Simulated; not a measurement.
# Rh4Ge4La2, a composed functional: a self-consistent calculation at fixed positions

Program: an electronic-structure code (development build), plane waves with its own PAW datasets. The cell is a known structure type with other elements put in, at an estimated volume. It was generated, and needn't be a real material.

## Input

Lengths are in Å, energies in eV and positions fractional. Keys for the starting density, mixing and convergence are left out.

```yaml
crystal:
  lattice:
    - [4.187084, 0.0, 0.0]
    - [0.0, 4.187084, 0.0]
    - [0.0, 0.0, 9.964074]
  atoms:
    - { symbol: Rh, position: [0.0, 0.0, 0.0] }
    - { symbol: Rh, position: [0.5, 0.5, 0.0] }
    - { symbol: Ge, position: [0.0, 0.5, 0.86] }
    - { symbol: Ge, position: [0.5, 0.0, 0.14] }
    - { symbol: La, position: [0.0, 0.5, 0.26] }
    - { symbol: La, position: [0.5, 0.0, 0.74] }
    - { symbol: Ge, position: [0.0, 0.0, 0.5] }
    - { symbol: Ge, position: [0.5, 0.5, 0.5] }
    - { symbol: Rh, position: [0.0, 0.5, 0.63] }
    - { symbol: Rh, position: [0.5, 0.0, 0.37] }
kpoints:
  mp_grid: { grid: [3, 3, 1], shift: [0, 0, 0] }
magnetization:
  spin_polarized: false
scf:
  occupations: { method: fermi_dirac }
hamiltonian:
  pseudopotentials: { kind: paw }
  xc:
    exchange: pbe
    correlation: pbe
    exx: { coeff: 0.239, omega: 0.125 }
basis:
  ecutwfc: 420
```

## Result

The hybrid ran on the mesh above. Its free energy and density were then corrected to a 4×4×2 mesh, by adding the change that a PBE run showed between the two meshes.

- Free energy: -55320.4630 eV per cell, -5532.0463 eV per atom (its zero depends on the PAW datasets)
- Valence electrons: 146
- k-points at the start of the run: 3
- Spin: not polarised

Electrons near each atom are the smooth valence density's integral over a sphere (radii in Å: Rh 1.40, Ge 1.40, La 1.40). The spheres may overlap, only waves up to 11 Å⁻¹ are summed, and the values aren't ionic charges.

| Atom | Electrons |
|---|---|
| Rh 1 | 16.47 |
| Rh 2 | 16.47 |
| Ge 3 | 13.47 |
| Ge 4 | 13.47 |
| La 5 | 8.25 |
| La 6 | 8.25 |
| Ge 7 | 13.38 |
| Ge 8 | 13.38 |
| Rh 9 | 16.80 |
| Rh 10 | 16.80 |

Long-wave Fourier components of the smooth valence density, as the integral over the cell of the density times exp(-iG·r), in electrons:

| h k l | d, Å | Re | Im |
|---|---|---|---|
| 0 0 1 | 9.964 | -0.72 | 0.00 |
| 0 0 2 | 4.982 | 31.7 | 0.00 |
| 0 1 1 | 3.860 | 0.00 | -24.2 |
| 0 1 -1 | 3.860 | 0.00 | 24.2 |
| 1 0 1 | 3.860 | 0.00 | 24.2 |
| 1 0 -1 | 3.860 | 0.00 | -24.2 |
| 0 0 3 | 3.321 | 4.92 | 0.00 |
| 0 1 2 | 3.205 | 0.00 | 1.88 |
| 0 1 -2 | 3.205 | 0.00 | -1.88 |
| 1 0 2 | 3.205 | 0.00 | -1.88 |
| 1 0 -2 | 3.205 | 0.00 | 1.88 |
| 1 1 0 | 2.961 | -7.75 | 0.00 |
| 1 -1 0 | 2.961 | -7.75 | 0.00 |
| 1 1 1 | 2.838 | 4.19 | 0.00 |

This state isn't known to be the ground state.
